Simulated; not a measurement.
# W2Co2, PBE: a self-consistent calculation at fixed positions

Program: an electronic-structure code (development build), plane waves with its own PAW datasets. The cell is a known structure type with other elements put in, at an estimated volume, with no exact symmetry. It was generated, and needn't be a real material.

## Input

Lengths are in Å, energies in eV and positions fractional. Keys for the starting density, mixing and convergence are left out.

```yaml
crystal:
  lattice:
    - [4.271396, 0.039262, 0.000228]
    - [0.047484, 5.334351, 0.029368]
    - [0.026106, 0.025766, 4.709681]
  atoms:
    - { symbol: W, position: [0.995106, 0.104119, 0.239072] }
    - { symbol: W, position: [0.992706, 0.818722, 0.773833] }
    - { symbol: Co, position: [0.54698, 0.592097, 0.179057], spin: 1.98, spin_axis: [0.0, 0.0, 1.0] }
    - { symbol: Co, position: [0.588565, 0.370583, 0.694741], spin: 1.98, spin_axis: [0.86603, 0.0, -0.5] }
kpoints:
  mp_grid: { grid: [4, 4, 4], shift: [0.5, 0.5, 0.0] }
magnetization:
  noncollinear: true
  spin_orbit: false
scf:
  occupations: { method: fermi_dirac, width: 0.0944 }
hamiltonian:
  pseudopotentials: { kind: paw }
  xc: pbe
basis:
  ecutwfc: 420
```

## Result

The moments were held by a constraint that the input above leaves out: spin_locking {"lock_directions": true}.

- Free energy: -31011.0410 eV per cell, -7752.7603 eV per atom (its zero depends on the PAW datasets)
- Energy extrapolated to zero smearing: -31010.9165 eV per cell
- Valence electrons: 62
- k-points at the start of the run: 32
- Spin: spinor wavefunctions
- Total spin moment of the cell: about (1.8, 0.0, 0.9) μB

Electrons near each atom are the smooth valence density's integral over a sphere (radii in Å: W 1.40, Co 1.39). The spheres may overlap, only waves up to 11 Å⁻¹ are summed, and the values aren't ionic charges. The spin moments are the program's own, under a smooth weight round each atom that overlaps its neighbours', so an atom can show some of a neighbour's spin and they needn't add up to the total.

| Atom | Electrons | Spin moment (x, y, z), μB |
|---|---|---|
| W 1 | 11.87 | 0.28, 0.00, -0.32 |
| W 2 | 11.89 | -0.20, 0.00, 0.28 |
| Co 3 | 15.94 | 0.00, 0.00, 1.90 |
| Co 4 | 15.94 | 1.66, 0.00, -0.95 |

Long-wave Fourier components of the smooth valence density, as its integral over the cell times exp(-iG·r), in electrons:

| h k l | d, Å | Re | Im |
|---|---|---|---|
| 0 1 0 | 5.333 | -9.66 | 0.64 |
| 0 0 1 | 4.710 | 3.67 | 0.48 |
| 1 0 0 | 4.271 | -6.26 | 12.6 |
| 0 1 1 | 3.550 | 2.40 | 5.58 |
| 0 1 -1 | 3.511 | -3.85 | 9.03 |
| 1 1 0 | 3.363 | 31.0 | -3.95 |
| 1 -1 0 | 3.305 | 25.2 | -11.2 |
| 1 0 1 | 3.172 | -3.01 | 0.13 |
| 1 0 -1 | 3.155 | 3.21 | -1.37 |
| 1 1 1 | 2.752 | -20.5 | -3.25 |
| 1 1 -1 | 2.723 | 20.6 | -5.36 |
| 1 -1 -1 | 2.708 | -18.4 | 14.7 |
| 1 -1 1 | 2.702 | 28.2 | -5.18 |
| 0 2 0 | 2.667 | 1.93 | -0.20 |
